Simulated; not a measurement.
# F3Mo, a composed functional: a self-consistent calculation at fixed positions

Program: an electronic-structure code (development build), plane waves with its own PAW datasets. The cell is strained, with displaced atoms. It was generated, and needn't be a real material.

## Input

Lengths are in Å, energies in eV and positions fractional. Keys for the starting density, mixing and convergence are left out.

```yaml
crystal:
  lattice:
    - [3.873378, 0.111668, -0.165845]
    - [0.111668, 3.819545, -0.002895]
    - [-0.165845, -0.002895, 3.993368]
  atoms:
    - { symbol: F, position: [0.502055, 0.009551, 0.990408] }
    - { symbol: F, position: [0.998488, 0.496499, 0.995331] }
    - { symbol: F, position: [0.020686, 0.00541, 0.494287] }
    - { symbol: Mo, position: [0.999978, 0.999382, 0.018134] }
kpoints:
  mp_grid: { grid: [3, 3, 3], shift: [0, 0, 0] }
magnetization:
  spin_polarized: false
scf:
  occupations: { method: fermi_dirac }
hamiltonian:
  pseudopotentials: { kind: paw }
  xc:
    exchange: pbe
    correlation: pbe
    exx: { coeff: 0.132, omega: 0.301 }
basis:
  ecutwfc: 420
```

## Result

The hybrid ran on the mesh above. Its free energy and density were then corrected to a 5×5×5 mesh, by adding the change that a PBE run showed between the two meshes.

- Free energy: -7380.7766 eV per cell, -1845.1942 eV per atom (its zero depends on the PAW datasets)
- Valence electrons: 35
- k-points at the start of the run: 14
- Spin: not polarised

Electrons near each atom are the smooth valence density's integral over a sphere (radii in Å: F 0.96, Mo 1.40). The spheres may overlap, only waves up to 11 Å⁻¹ are summed, and the values aren't ionic charges.

| Atom | Electrons |
|---|---|
| F 1 | 6.84 |
| F 2 | 6.86 |
| F 3 | 6.81 |
| Mo 4 | 13.50 |

Long-wave Fourier components of the smooth valence density, as the integral over the cell of the density times exp(-iG·r), in electrons:

| h k l | d, Å | Re | Im |
|---|---|---|---|
| 0 0 1 | 3.983 | 15.6 | -0.76 |
| 1 0 0 | 3.858 | 15.4 | -0.65 |
| 0 1 0 | 3.815 | 15.4 | -0.66 |
| 1 0 -1 | 2.896 | 2.07 | 2.03 |
| 1 1 0 | 2.795 | 1.84 | -0.61 |
| 0 1 1 | 2.758 | 1.78 | -1.06 |
| 0 1 -1 | 2.752 | 1.72 | 0.62 |
| 1 0 1 | 2.661 | 1.61 | -0.34 |
| 1 -1 0 | 2.637 | 1.57 | -0.68 |
| 1 1 -1 | 2.354 | -8.05 | 2.23 |
| 1 -1 -1 | 2.261 | -8.01 | 1.45 |
| 1 1 1 | 2.227 | -7.95 | -0.24 |
| 1 -1 1 | 2.142 | -7.83 | -0.86 |
| 0 0 2 | 1.991 | 16.2 | 0.01 |

This state isn't known to be the ground state.
